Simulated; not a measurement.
# Au2Na2As2, r2SCAN: a self-consistent calculation at fixed positions

Program: an electronic-structure code (development build), plane waves with its own PAW datasets. The cell is a known structure type with other elements put in, then strained and with its atoms displaced. It was generated, and needn't be a real material.

## Input

Lengths are in Å, energies in eV and positions fractional. Keys for the starting density, mixing and convergence are left out.

```yaml
crystal:
  lattice:
    - [2.156013, 3.691461, -0.015523]
    - [-2.141872, 3.683296, -0.018026]
    - [0.00466, -0.036052, 7.946615]
  atoms:
    - { symbol: Au, position: [0.998133, 0.997482, 0.981122] }
    - { symbol: Au, position: [0.045834, 0.986164, 0.502407] }
    - { symbol: Na, position: [0.337137, 0.339584, 0.262505] }
    - { symbol: Na, position: [0.657596, 0.692851, 0.75169] }
    - { symbol: As, position: [0.335271, 0.329816, 0.763407] }
    - { symbol: As, position: [0.672559, 0.656766, 0.256495] }
kpoints:
  mp_grid: { grid: [5, 5, 3], shift: [0.0, 0.5, 0.5] }
magnetization:
  spin_polarized: false
scf:
  occupations: { method: fermi_dirac }
  lower_state_search: "off"
hamiltonian:
  pseudopotentials: { kind: paw }
  xc: r2scan
basis:
  ecutwfc: 500
```

## Result

- Free energy: -39030.6011 eV per cell, -6505.1002 eV per atom (its zero depends on the PAW datasets)
- Energy extrapolated to zero smearing: -39030.5157 eV per cell
- Valence electrons: 86
- k-points at the start of the run: 38
- Spin: not polarised

Electrons near each atom are the smooth valence density's integral over a sphere (radii in Å: Au 1.40, Na 1.40, As 1.40). The spheres may overlap, only waves up to 11 Å⁻¹ are summed, and the values aren't ionic charges.

| Atom | Electrons |
|---|---|
| Au 1 | 17.64 |
| Au 2 | 17.65 |
| Na 3 | 8.66 |
| Na 4 | 8.69 |
| As 5 | 13.88 |
| As 6 | 13.85 |

Long-wave Fourier components of the smooth valence density, as its integral over the cell times exp(-iG·r), in electrons:

| h k l | d, Å | Re | Im |
|---|---|---|---|
| 0 0 1 | 7.946 | -0.09 | 2.33 |
| 0 0 2 | 3.973 | -9.72 | 7.17 |
| 1 0 0 | 3.720 | 8.17 | -3.61 |
| 0 1 0 | 3.707 | 9.34 | 1.58 |
| 1 1 0 | 3.687 | 8.53 | -1.92 |
| 1 0 -1 | 3.373 | -6.65 | 2.14 |
| 0 1 -1 | 3.367 | -5.97 | -5.31 |
| 1 0 1 | 3.364 | 7.47 | 4.24 |
| 1 1 -1 | 3.356 | 6.97 | 3.16 |
| 0 1 1 | 3.352 | 6.00 | 2.23 |
| 1 1 1 | 3.333 | -6.71 | 3.88 |
| 1 0 -2 | 2.720 | 35.1 | -3.69 |
| 0 1 -2 | 2.718 | 34.7 | 0.33 |
| 1 1 -2 | 2.715 | 38.0 | -2.62 |

This state isn't known to be the ground state.
